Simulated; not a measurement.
# O8V2Rb3Na, PBE +U: a self-consistent calculation at fixed positions

Program: an electronic-structure code (development build), plane waves with its own PAW datasets. The cell is a known structure type with other elements put in, at an estimated volume. It was generated, and needn't be a real material.

## Input

Lengths are in Å, energies in eV and positions fractional. Keys for the starting density, mixing and convergence are left out.

```yaml
crystal:
  lattice:
    - [6.086198, 0.0, 0.0]
    - [-3.043099, 5.270805, 0.0]
    - [0.0, 0.0, 7.816058]
  atoms:
    - { symbol: O, position: [0.1812, 0.8188, 0.3025] }
    - { symbol: O, position: [0.1812, 0.3624, 0.3025] }
    - { symbol: O, position: [0.6376, 0.8188, 0.3025] }
    - { symbol: O, position: [0.8188, 0.1812, 0.6975] }
    - { symbol: O, position: [0.3624, 0.1812, 0.6975] }
    - { symbol: O, position: [0.8188, 0.6376, 0.6975] }
    - { symbol: O, position: [0.33333, 0.66667, 0.0114] }
    - { symbol: O, position: [0.66667, 0.33333, 0.9886] }
    - { symbol: V, position: [0.33333, 0.66667, 0.22657], spin: 2.0 }
    - { symbol: V, position: [0.66667, 0.33333, 0.77343], spin: 2.0 }
    - { symbol: Rb, position: [0.33333, 0.66667, 0.66767] }
    - { symbol: Rb, position: [0.66667, 0.33333, 0.33233] }
    - { symbol: Na, position: [0.0, 0.0, 0.5] }
    - { symbol: Rb, position: [0.0, 0.0, 0.0] }
kpoints:
  mp_grid: { grid: [4, 4, 3], shift: [0.0, 0.0, 0.5] }
magnetization:
  spin_polarized: true
scf:
  occupations: { method: fermi_dirac }
hamiltonian:
  pseudopotentials: { kind: paw }
  xc: pbe
  hubbard:
    sites: [{ species: V, l: d, u_eff: 2.47 }]
    projectors: all-electron-ortho-atomic
basis:
  ecutwfc: 420
```

## Result

- Free energy: -21655.1002 eV per cell, -1546.7929 eV per atom (its zero depends on the PAW datasets)
- Energy extrapolated to zero smearing: -21654.9318 eV per cell
- Valence electrons: 110
- k-points at the start of the run: 9
- Spin: collinear
- Total spin moment of the cell: about -2.0 μB

Electrons near each atom are the smooth valence density's integral over a sphere (radii in Å: O 0.95, V 1.40, Rb 1.40, Na 1.40). The spheres may overlap, only waves up to 11 Å⁻¹ are summed, and the values aren't ionic charges. The spin moments are the program's own, from other spheres that don't overlap.

| Atom | Electrons | Spin moment, μB |
|---|---|---|
| O 1 | 5.64 | -0.20 |
| O 2 | 5.64 | -0.20 |
| O 3 | 5.64 | -0.20 |
| O 4 | 5.64 | -0.20 |
| O 5 | 5.64 | -0.20 |
| O 6 | 5.64 | -0.20 |
| O 7 | 5.63 | -0.25 |
| O 8 | 5.63 | -0.25 |
| V 9 | 14.99 | 0.09 |
| V 10 | 14.99 | 0.09 |
| Rb 11 | 7.48 | 0.00 |
| Rb 12 | 7.48 | 0.00 |
| Na 13 | 8.30 | 0.00 |
| Rb 14 | 7.45 | 0.00 |

Long-wave Fourier components of the smooth valence density, as its integral over the cell times exp(-iG·r), in electrons:

| h k l | d, Å | Re | Im |
|---|---|---|---|
| 0 0 1 | 7.816 | -4.57 | 0.00 |
| 0 1 0 | 5.271 | -6.30 | 0.00 |
| 1 0 0 | 5.271 | -6.30 | 0.00 |
| 1 -1 0 | 5.271 | -6.30 | 0.00 |
| 0 1 1 | 4.370 | 13.4 | 0.00 |
| 0 1 -1 | 4.370 | -25.5 | 0.00 |
| 1 0 1 | 4.370 | -25.5 | 0.00 |
| 1 0 -1 | 4.370 | 13.4 | 0.00 |
| 1 -1 1 | 4.370 | 13.4 | 0.00 |
| 1 -1 -1 | 4.370 | -25.5 | 0.00 |
| 0 0 2 | 3.908 | -25.3 | 0.00 |
| 0 1 2 | 3.139 | 21.5 | 0.00 |
| 0 1 -2 | 3.139 | 9.57 | 0.00 |
| 1 0 2 | 3.139 | 9.57 | 0.00 |

This state isn't known to be the ground state.
